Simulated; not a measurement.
# O6NiSr2Mo, a composed functional: a self-consistent calculation at fixed positions

Program: an electronic-structure code (development build), plane waves with its own PAW datasets. The cell is strained, with displaced atoms. It was generated, and needn't be a real material.

## Input

Lengths are in Å, energies in eV and positions fractional. Keys for the starting density, mixing and convergence are left out.

```yaml
crystal:
  lattice:
    - [0.017571, 4.001732, 4.045154]
    - [4.039786, 0.007913, 4.054813]
    - [4.064153, 4.035758, -0.016454]
  atoms:
    - { symbol: O, position: [0.720192, 0.289775, 0.234676] }
    - { symbol: O, position: [0.266664, 0.690883, 0.2603] }
    - { symbol: O, position: [0.199313, 0.804659, 0.74752] }
    - { symbol: O, position: [0.673821, 0.282718, 0.755736] }
    - { symbol: O, position: [0.269622, 0.25407, 0.739792] }
    - { symbol: O, position: [0.767272, 0.749339, 0.200608] }
    - { symbol: Ni, position: [0.524412, 0.525467, 0.480108] }
    - { symbol: Sr, position: [0.215035, 0.269884, 0.275617] }
    - { symbol: Sr, position: [0.724287, 0.730967, 0.74603] }
    - { symbol: Mo, position: [0.035872, 0.041257, 0.944644] }
kpoints:
  mp_grid: { grid: [4, 4, 4], shift: [0.5, 0.0, 0.5] }
magnetization:
  spin_polarized: false
scf:
  occupations: { method: cold, width: 0.1037 }
  lower_state_search: "off"
hamiltonian:
  pseudopotentials: { kind: paw }
  xc: { exchange: { pbe: 0.67, b88: 0.33 }, correlation: pbe }
basis:
  ecutwfc: 420
```

## Result

- Free energy: -21310.6639 eV per cell, -2131.0664 eV per atom (its zero depends on the PAW datasets)
- Energy extrapolated to zero smearing: -21310.6640 eV per cell
- Valence electrons: 88
- k-points at the start of the run: 32
- Spin: not polarised

Electrons near each atom are the smooth valence density's integral over a sphere (radii in Å: O 0.95, Ni 1.38, Sr 1.40, Mo 1.40). The spheres may overlap, only waves up to 11 Å⁻¹ are summed, and the values aren't ionic charges.

| Atom | Electrons |
|---|---|
| O 1 | 5.59 |
| O 2 | 5.58 |
| O 3 | 5.74 |
| O 4 | 5.65 |
| O 5 | 5.71 |
| O 6 | 5.60 |
| Ni 7 | 18.42 |
| Sr 8 | 8.04 |
| Sr 9 | 8.03 |
| Mo 10 | 13.27 |

Long-wave Fourier components of the smooth valence density, as its integral over the cell times exp(-iG·r), in electrons:

| h k l | d, Å | Re | Im |
|---|---|---|---|
| 0 0 1 | 4.692 | -5.39 | 1.74 |
| 1 1 1 | 4.667 | -4.03 | 1.74 |
| 0 1 0 | 4.654 | -9.84 | -0.51 |
| 1 0 0 | 4.640 | -7.41 | -0.05 |
| 1 1 0 | 4.058 | 20.8 | -7.84 |
| 0 1 1 | 4.043 | 22.6 | 5.78 |
| 1 0 1 | 4.015 | 22.5 | 1.77 |
| 1 0 -1 | 2.866 | 18.4 | -2.41 |
| 1 1 2 | 2.864 | 19.4 | 1.09 |
| 0 1 -1 | 2.863 | 18.6 | -9.70 |
| 1 2 1 | 2.862 | 18.4 | -1.85 |
| 2 1 1 | 2.845 | 19.3 | -4.96 |
| 1 -1 0 | 2.834 | 22.6 | -4.22 |
| 1 1 -1 | 2.452 | -7.44 | 0.75 |

This state isn't known to be the ground state.
